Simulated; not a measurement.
# Rh4Lu2, PBE: a self-consistent calculation at fixed positions

Program: an electronic-structure code (development build), plane waves with its own PAW datasets. The cell matches entry 1537888 of the Crystallography Open Database, at 1.007 times its volume per atom.

## Input

Lengths are in Å, energies in eV and positions fractional. Keys for the starting density, mixing and convergence are left out.

```yaml
crystal:
  lattice:
    - [0.0, 3.7161, 3.7161]
    - [3.7161, 0.0, 3.7161]
    - [3.7161, 3.7161, 0.0]
  atoms:
    - { symbol: Rh, position: [0.625, 0.625, 0.625] }
    - { symbol: Rh, position: [0.125, 0.625, 0.625] }
    - { symbol: Rh, position: [0.625, 0.625, 0.125] }
    - { symbol: Rh, position: [0.625, 0.125, 0.625] }
    - { symbol: Lu, position: [0.0, 0.0, 0.0] }
    - { symbol: Lu, position: [0.25, 0.25, 0.25] }
kpoints:
  mp_grid: { grid: [4, 4, 4], shift: [0.0, 0.0, 0.0] }
magnetization:
  spin_polarized: false
scf:
  occupations: { method: fermi_dirac }
  lower_state_search: "off"
hamiltonian:
  pseudopotentials: { kind: paw }
  xc: pbe
basis:
  ecutwfc: 420
```

## Result

- Free energy: -55080.7166 eV per cell, -9180.1194 eV per atom (its zero depends on the PAW datasets)
- Energy extrapolated to zero smearing: -55080.6378 eV per cell
- Valence electrons: 118
- k-points at the start of the run: 8
- Spin: not polarised

Electrons near each atom are the smooth valence density's integral over a sphere (radii in Å: Rh 1.40, Lu 1.40). The spheres may overlap, only waves up to 11 Å⁻¹ are summed, and the values aren't ionic charges.

| Atom | Electrons |
|---|---|
| Rh 1 | 16.45 |
| Rh 2 | 16.45 |
| Rh 3 | 16.45 |
| Rh 4 | 16.45 |
| Lu 5 | 22.95 |
| Lu 6 | 22.95 |

Long-wave Fourier components of the smooth valence density, as the integral over the cell of the density times exp(-iG·r), in electrons:

| h k l | d, Å | Re | Im |
|---|---|---|---|
| 0 0 1 | 4.291 | 1.31 | -1.31 |
| 0 1 0 | 4.291 | 1.31 | -1.31 |
| 1 0 0 | 4.291 | 1.31 | -1.31 |
| 1 1 1 | 4.291 | 1.31 | 1.31 |
| 0 1 -1 | 2.628 | 31.4 | 0.00 |
| 1 0 -1 | 2.628 | 31.4 | 0.00 |
| 1 1 2 | 2.628 | 31.4 | 0.00 |
| 1 2 1 | 2.628 | 31.4 | 0.00 |
| 1 -1 0 | 2.628 | 31.4 | 0.00 |
| 2 1 1 | 2.628 | 31.4 | 0.00 |
| 0 1 2 | 2.241 | 25.1 | 25.1 |
| 0 2 1 | 2.241 | 25.1 | 25.1 |
| 1 0 2 | 2.241 | 25.1 | 25.1 |
| 1 1 -1 | 2.241 | 25.1 | -25.1 |

This state isn't known to be the ground state.
